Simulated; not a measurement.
# Pd4Gd3Ge4, r2SCAN: a self-consistent calculation at fixed positions

Program: an electronic-structure code (development build), plane waves with its own PAW datasets. The cell is a known structure type with other elements put in, at an estimated volume. It was generated, and needn't be a real material.

## Input

Lengths are in Å, energies in eV and positions fractional. Keys for the starting density, mixing and convergence are left out.

```yaml
crystal:
  lattice:
    - [0.0, 0.0, 4.276774]
    - [7.140438, -3.54842, 2.138387]
    - [7.140438, 3.54842, -2.138387]
  atoms:
    - { symbol: Pd, position: [0.6987, 0.97372, 0.37112] }
    - { symbol: Pd, position: [0.3013, 0.02628, 0.62888] }
    - { symbol: Pd, position: [0.3013, 0.37112, 0.97372] }
    - { symbol: Pd, position: [0.6987, 0.62888, 0.02628] }
    - { symbol: Gd, position: [0.5, 0.37328, 0.37328] }
    - { symbol: Gd, position: [0.5, 0.62672, 0.62672] }
    - { symbol: Gd, position: [0.0, 0.0, 0.0] }
    - { symbol: Ge, position: [0.1873, 0.3127, 0.6873] }
    - { symbol: Ge, position: [0.8127, 0.6873, 0.3127] }
    - { symbol: Ge, position: [0.0, 0.2172, 0.2172] }
    - { symbol: Ge, position: [0.0, 0.7828, 0.7828] }
kpoints:
  mp_grid: { grid: [5, 3, 3], shift: [0.0, 0.0, 0.0] }
magnetization:
  spin_polarized: false
scf:
  occupations: { method: fermi_dirac }
  lower_state_search: standard
hamiltonian:
  pseudopotentials: { kind: paw }
  xc: r2scan
basis:
  ecutwfc: 500
```

## Result

- Free energy: -73179.0925 eV per cell, -6652.6448 eV per atom (its zero depends on the PAW datasets)
- Energy extrapolated to zero smearing: -73178.8417 eV per cell
- Valence electrons: 182
- k-points at the start of the run: 16
- Spin: not polarised

Electrons near each atom are the smooth valence density's integral over a sphere (radii in Å: Pd 1.40, Gd 1.40, Ge 1.40). The spheres may overlap, only waves up to 11 Å⁻¹ are summed, and the values aren't ionic charges.

| Atom | Electrons |
|---|---|
| Pd 1 | 17.38 |
| Pd 2 | 17.38 |
| Pd 3 | 17.38 |
| Pd 4 | 17.38 |
| Gd 5 | 15.88 |
| Gd 6 | 15.88 |
| Gd 7 | 15.80 |
| Ge 8 | 13.13 |
| Ge 9 | 13.13 |
| Ge 10 | 13.09 |
| Ge 11 | 13.09 |

Long-wave Fourier components of the smooth valence density, as its integral over the cell times exp(-iG·r), in electrons:

| h k l | d, Å | Re | Im |
|---|---|---|---|
| 0 1 1 | 7.140 | -19.7 | 0.00 |
| 0 0 1 | 6.355 | -1.20 | 0.00 |
| 0 1 0 | 6.355 | -1.20 | 0.00 |
| 1 0 -1 | 4.097 | -13.2 | 0.00 |
| 1 1 0 | 4.097 | -13.2 | 0.00 |
| 0 2 1 | 3.953 | -7.48 | 0.00 |
| 0 1 2 | 3.953 | -7.48 | 0.00 |
| 1 0 0 | 3.663 | 0.58 | 0.00 |
| 1 1 -1 | 3.663 | 0.58 | 0.00 |
| 0 2 2 | 3.570 | 4.14 | 0.00 |
| 1 2 0 | 3.259 | 9.76 | 0.00 |
| 1 0 -2 | 3.259 | 9.76 | 0.00 |
| 1 1 1 | 3.259 | 9.76 | 0.00 |
| 1 -1 -1 | 3.259 | 9.76 | 0.00 |

This state isn't known to be the ground state.
